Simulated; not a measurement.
# Pd2Cu2S10Rb2, a composed functional: a self-consistent calculation at fixed positions

Program: an electronic-structure code (development build), plane waves with its own PAW datasets. The cell is a known structure type with other elements put in, then strained and with its atoms displaced. It was generated, and needn't be a real material.

## Input

Lengths are in Å, energies in eV and positions fractional. Keys for the starting density, mixing and convergence are left out.

```yaml
crystal:
  lattice:
    - [6.002408, -0.057589, -0.022394]
    - [-0.066928, 6.827382, -0.027762]
    - [-1.867536, -0.015954, 8.264497]
  atoms:
    - { symbol: Pd, position: [0.510001, 0.998151, 0.492261] }
    - { symbol: Pd, position: [0.504028, 0.493016, 0.491723] }
    - { symbol: Cu, position: [0.143575, 0.269876, 0.601881] }
    - { symbol: Cu, position: [0.873803, 0.718874, 0.384035] }
    - { symbol: S, position: [0.712187, 0.251854, 0.661632] }
    - { symbol: S, position: [0.236968, 0.737518, 0.362955] }
    - { symbol: S, position: [0.716024, 0.267554, 0.917167] }
    - { symbol: S, position: [0.255129, 0.748172, 0.109635] }
    - { symbol: S, position: [0.059721, 0.772726, 0.673835] }
    - { symbol: S, position: [0.956519, 0.234869, 0.340849] }
    - { symbol: S, position: [0.301679, 0.016974, 0.72404] }
    - { symbol: S, position: [0.685539, 0.504201, 0.270262] }
    - { symbol: S, position: [0.691259, 0.020408, 0.302341] }
    - { symbol: S, position: [0.297505, 0.510939, 0.694314] }
    - { symbol: Rb, position: [0.232035, 0.263247, 0.054193] }
    - { symbol: Rb, position: [0.758631, 0.741639, 0.969218] }
kpoints:
  mp_grid: { grid: [3, 3, 2], shift: [0.0, 0.0, 0.5] }
magnetization:
  spin_polarized: false
scf:
  occupations: { method: fermi_dirac, width: 0.117 }
  lower_state_search: "off"
hamiltonian:
  pseudopotentials: { kind: paw }
  xc: { exchange: b88, correlation: pbe }
basis:
  ecutwfc: 420
```

## Result

- Free energy: -42867.8420 eV per cell, -2679.2401 eV per atom (its zero depends on the PAW datasets)
- Energy extrapolated to zero smearing: -42867.8153 eV per cell
- Valence electrons: 152
- k-points at the start of the run: 9
- Spin: not polarised

Electrons near each atom are the smooth valence density's integral over a sphere (radii in Å: Pd 1.40, Cu 1.40, S 1.32, Rb 1.40). The spheres may overlap, only waves up to 11 Å⁻¹ are summed, and the values aren't ionic charges.

| Atom | Electrons |
|---|---|
| Pd 1 | 17.52 |
| Pd 2 | 17.43 |
| Cu 3 | 19.26 |
| Cu 4 | 19.15 |
| S 5 | 5.40 |
| S 6 | 5.44 |
| S 7 | 5.27 |
| S 8 | 5.28 |
| S 9 | 5.30 |
| S 10 | 5.35 |
| S 11 | 5.42 |
| S 12 | 5.58 |
| S 13 | 5.61 |
| S 14 | 5.66 |
| Rb 15 | 7.50 |
| Rb 16 | 7.50 |

Long-wave Fourier components of the smooth valence density, as its integral over the cell times exp(-iG·r), in electrons:

| h k l | d, Å | Re | Im |
|---|---|---|---|
| 0 0 1 | 8.257 | -54.5 | -4.18 |
| 0 1 0 | 6.826 | -6.67 | -1.46 |
| 1 0 0 | 5.849 | -6.89 | -0.73 |
| 1 0 -1 | 5.375 | -8.66 | 3.11 |
| 0 1 -1 | 5.283 | -19.9 | -0.32 |
| 0 1 1 | 5.240 | 24.9 | 3.18 |
| 1 -1 0 | 4.488 | 15.2 | -3.54 |
| 1 1 0 | 4.397 | -20.3 | 3.24 |
| 1 0 1 | 4.336 | 28.1 | 0.70 |
| 1 -1 -1 | 4.251 | 1.73 | -1.22 |
| 1 1 -1 | 4.195 | 5.93 | -3.60 |
| 0 0 2 | 4.129 | 27.9 | 1.80 |
| 1 0 -2 | 3.798 | 15.5 | 0.76 |
| 1 -1 1 | 3.693 | -14.4 | -0.60 |

This state isn't known to be the ground state.
